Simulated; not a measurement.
# Er2Se6Eu2, RPBE: a self-consistent calculation at fixed positions

Program: an electronic-structure code (development build), plane waves with its own PAW datasets. The cell is a slab in vacuum. It was generated, and needn't be a real material.

## Input

Lengths are in Å, energies in eV and positions fractional. Keys for the starting density, mixing and convergence are left out.

```yaml
crystal:
  lattice:
    - [4.080499, 0.0, 0.0]
    - [2.057195, 6.663352, 0.0]
    - [0.0, 0.0, 25.20487585]
  atoms:
    - { symbol: Er, position: [0.741392, 0.528034, 0.66276366] }
    - { symbol: Er, position: [0.243544, 0.504127, 0.45930287] }
    - { symbol: Se, position: [0.351414, 0.297005, 0.33723634] }
    - { symbol: Se, position: [0.62945, 0.7202, 0.5410672] }
    - { symbol: Se, position: [0.631883, 0.714306, 0.38646027] }
    - { symbol: Se, position: [0.345973, 0.301812, 0.58942356] }
    - { symbol: Eu, position: [0.976511, 0.00565, 0.36206401] }
    - { symbol: Eu, position: [0.997353, 0.003767, 0.56549005] }
    - { symbol: Se, position: [0.040784, 0.847828, 0.66197651] }
    - { symbol: Se, position: [0.910904, 0.183634, 0.46274725] }
kpoints:
  mp_grid: { grid: [5, 3, 1], shift: [0.0, 0.0, 0.0] }
magnetization:
  spin_polarized: false
scf:
  occupations: { method: fermi_dirac, width: 0.1171 }
  lower_state_search: "off"
hamiltonian:
  pseudopotentials: { kind: paw }
  xc: rpbe
efield:
  axis: 3
  dipole_correction: true
  amplitude: 0.054
basis:
  ecutwfc: 420
```

## Result

- Free energy: -74602.3051 eV per cell, -7460.2305 eV per atom (its zero depends on the PAW datasets)
- Energy extrapolated to zero smearing: -74600.6425 eV per cell
- Valence electrons: 174
- k-points at the start of the run: 8
- Spin: not polarised

Electrons near each atom are the smooth valence density's integral over a sphere (radii in Å: Er 1.40, Se 1.40, Eu 1.40). The spheres may overlap, only waves up to 11 Å⁻¹ are summed, and the values aren't ionic charges.

| Atom | Electrons |
|---|---|
| Er 1 | 19.87 |
| Er 2 | 19.82 |
| Se 3 | 14.90 |
| Se 4 | 15.03 |
| Se 5 | 15.01 |
| Se 6 | 15.01 |
| Eu 7 | 14.70 |
| Eu 8 | 14.78 |
| Se 9 | 15.06 |
| Se 10 | 15.09 |

Long-wave Fourier components of the smooth valence density, as its integral over the cell times exp(-iG·r), in electrons:

| h k l | d, Å | Re | Im |
|---|---|---|---|
| 0 0 1 | 25.205 | -132 | 5.37 |
| 0 0 2 | 12.602 | 39.8 | -3.82 |
| 0 0 3 | 8.402 | 31.6 | -2.64 |
| 0 1 0 | 6.663 | -10.2 | 2.48 |
| 0 1 1 | 6.442 | -8.22 | -8.55 |
| 0 1 -1 | 6.442 | 22.7 | 7.45 |
| 0 0 4 | 6.301 | -40.4 | 5.34 |
| 0 1 2 | 5.891 | 10.4 | 1.09 |
| 0 1 -2 | 5.891 | -14.8 | -8.32 |
| 0 1 3 | 5.221 | 6.60 | 17.1 |
| 0 1 -3 | 5.221 | -3.51 | -4.21 |
| 0 0 5 | 5.041 | 4.87 | 0.10 |
| 0 1 4 | 4.578 | -22.0 | -32.8 |
| 0 1 -4 | 4.578 | 8.31 | 22.2 |

This state isn't known to be the ground state.
